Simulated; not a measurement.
# Cu2FeC6N6, PBE: a self-consistent calculation at fixed positions

Program: an electronic-structure code (development build), plane waves with its own PAW datasets. The cell is strained, with displaced atoms. It was generated, and needn't be a real material.

## Input

Lengths are in Å, energies in eV and positions fractional. Keys for the starting density, mixing and convergence are left out.

```yaml
crystal:
  lattice:
    - [0.002403, 4.852362, 4.871948]
    - [4.864976, 0.004643, 4.869707]
    - [4.871544, 4.856688, -0.001924]
  atoms:
    - { symbol: Cu, position: [0.501892, 0.506927, 0.513509] }
    - { symbol: Cu, position: [0.260127, 0.253102, 0.228215] }
    - { symbol: Fe, position: [0.015232, 0.01349, 0.986585] }
    - { symbol: C, position: [0.787655, 0.17227, 0.200333] }
    - { symbol: C, position: [0.806889, 0.211493, 0.82161] }
    - { symbol: C, position: [0.152972, 0.803299, 0.839917] }
    - { symbol: C, position: [0.176735, 0.831955, 0.172838] }
    - { symbol: C, position: [0.799638, 0.818412, 0.172452] }
    - { symbol: C, position: [0.169871, 0.20643, 0.802578] }
    - { symbol: "N", position: [0.690423, 0.285783, 0.365033] }
    - { symbol: "N", position: [0.710088, 0.289874, 0.689026] }
    - { symbol: "N", position: [0.327038, 0.690037, 0.697079] }
    - { symbol: "N", position: [0.310238, 0.688473, 0.307885] }
    - { symbol: "N", position: [0.683163, 0.696565, 0.308137] }
    - { symbol: "N", position: [0.290933, 0.308969, 0.716386] }
kpoints:
  mp_grid: { grid: [3, 3, 3], shift: [0.0, 0.0, 0.0] }
magnetization:
  spin_polarized: false
scf:
  occupations: { method: fermi_dirac }
  lower_state_search: "off"
hamiltonian:
  pseudopotentials: { kind: paw }
  xc: pbe
basis:
  ecutwfc: 420
```

## Result

- Free energy: -21523.9547 eV per cell, -1434.9303 eV per atom (its zero depends on the PAW datasets)
- Energy extrapolated to zero smearing: -21523.8519 eV per cell
- Valence electrons: 108
- k-points at the start of the run: 14
- Spin: not polarised

Electrons near each atom are the smooth valence density's integral over a sphere (radii in Å: Cu 1.40, Fe 1.40, C 1.06, N 1.02). The spheres may overlap, only waves up to 11 Å⁻¹ are summed, and the values aren't ionic charges.

| Atom | Electrons |
|---|---|
| Cu 1 | 20.41 |
| Cu 2 | 17.64 |
| Fe 3 | 18.44 |
| C 4 | 3.88 |
| C 5 | 4.78 |
| C 6 | 4.27 |
| C 7 | 4.35 |
| C 8 | 4.57 |
| C 9 | 5.10 |
| N 10 | 4.93 |
| N 11 | 5.45 |
| N 12 | 5.16 |
| N 13 | 5.06 |
| N 14 | 5.42 |
| N 15 | 5.51 |

Long-wave Fourier components of the smooth valence density, as its integral over the cell times exp(-iG·r), in electrons:

| h k l | d, Å | Re | Im |
|---|---|---|---|
| 0 0 1 | 5.621 | -2.24 | -13.3 |
| 1 1 1 | 5.618 | -5.65 | 19.0 |
| 1 0 0 | 5.614 | -5.50 | -17.3 |
| 0 1 0 | 5.611 | -4.33 | -18.3 |
| 1 1 0 | 4.872 | 32.1 | -1.28 |
| 0 1 1 | 4.867 | 33.8 | -4.09 |
| 1 0 1 | 4.852 | 32.5 | -3.56 |
| 1 0 -1 | 3.445 | 37.9 | -7.16 |
| 1 2 1 | 3.442 | 36.5 | -4.91 |
| 1 1 2 | 3.439 | 38.8 | 1.16 |
| 2 1 1 | 3.438 | 36.3 | -5.67 |
| 0 1 -1 | 3.438 | 35.6 | -0.62 |
| 1 -1 0 | 3.433 | 37.0 | 1.78 |
| 1 1 -1 | 2.938 | -7.72 | -17.0 |

This state isn't known to be the ground state.
